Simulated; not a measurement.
# PtCoF6, r2SCAN0: a self-consistent calculation at fixed positions

Program: an electronic-structure code (development build), plane waves with its own PAW datasets. The cell is strained, with displaced atoms. It was generated, and needn't be a real material.

## Input

Lengths are in Å, energies in eV and positions fractional. Keys for the starting density, mixing and convergence are left out.

```yaml
crystal:
  lattice:
    - [4.982293, -7.0e-06, -0.005323]
    - [-2.491152, 4.32137, -0.000164]
    - [-0.004897, -2.883911, 4.595389]
  atoms:
    - { symbol: Pt, position: [0.986847, 0.019151, 0.00118] }
    - { symbol: Co, position: [0.482987, 0.953838, 0.502737] }
    - { symbol: F, position: [0.277861, 0.862266, 0.743385] }
    - { symbol: F, position: [0.848237, 0.145227, 0.737516] }
    - { symbol: F, position: [0.614712, 0.480374, 0.723257] }
    - { symbol: F, position: [0.824913, 0.162874, 0.261421] }
    - { symbol: F, position: [0.100871, 0.850601, 0.258444] }
    - { symbol: F, position: [0.365911, 0.475158, 0.26845] }
kpoints:
  mp_grid: { grid: [3, 3, 2], shift: [0, 0, 0] }
magnetization:
  spin_polarized: false
scf:
  occupations: { method: cold, width: 0.1098 }
hamiltonian:
  pseudopotentials: { kind: paw }
  xc: r2scan0
basis:
  ecutwfc: 500
```

## Result

The hybrid ran on the mesh above. Its free energy and density were then corrected to a 5×5×4 mesh, by adding the change that an r2SCAN run showed between the two meshes.

- Free energy: -22511.3653 eV per cell, -2813.9207 eV per atom (its zero depends on the PAW datasets)
- Valence electrons: 77
- k-points at the start of the run: 10
- Spin: not polarised

Electrons near each atom are the smooth valence density's integral over a sphere (radii in Å: Pt 1.40, Co 1.39, F 0.96). The spheres may overlap, only waves up to 11 Å⁻¹ are summed, and the values aren't ionic charges.

| Atom | Electrons |
|---|---|
| Pt 1 | 17.75 |
| Co 2 | 17.62 |
| F 3 | 6.79 |
| F 4 | 6.83 |
| F 5 | 6.74 |
| F 6 | 6.98 |
| F 7 | 6.72 |
| F 8 | 6.84 |

Long-wave Fourier components of the smooth valence density, as the integral over the cell of the density times exp(-iG·r), in electrons:

| h k l | d, Å | Re | Im |
|---|---|---|---|
| 0 0 1 | 4.593 | -3.81 | 0.18 |
| 0 1 -1 | 4.125 | 0.95 | -6.07 |
| 1 -1 0 | 4.120 | -2.25 | 6.23 |
| 1 0 0 | 4.116 | 0.85 | -0.17 |
| 1 0 -1 | 3.662 | 31.5 | 7.97 |
| 0 1 0 | 3.659 | 27.2 | 0.26 |
| 1 -1 1 | 3.656 | 28.9 | -4.76 |
| 0 1 -2 | 2.696 | 18.4 | 3.99 |
| 1 -1 -1 | 2.694 | 16.5 | 3.85 |
| 1 0 1 | 2.689 | 16.8 | -3.44 |
| 1 -2 1 | 2.494 | 7.57 | -1.90 |
| 1 1 -1 | 2.494 | 4.84 | 4.50 |
| 2 -1 0 | 2.491 | 5.28 | 3.48 |
| 1 0 -2 | 2.326 | -5.51 | -1.59 |

This state isn't known to be the ground state. Spin polarisation was switched off, and a magnetic state may lie much lower.
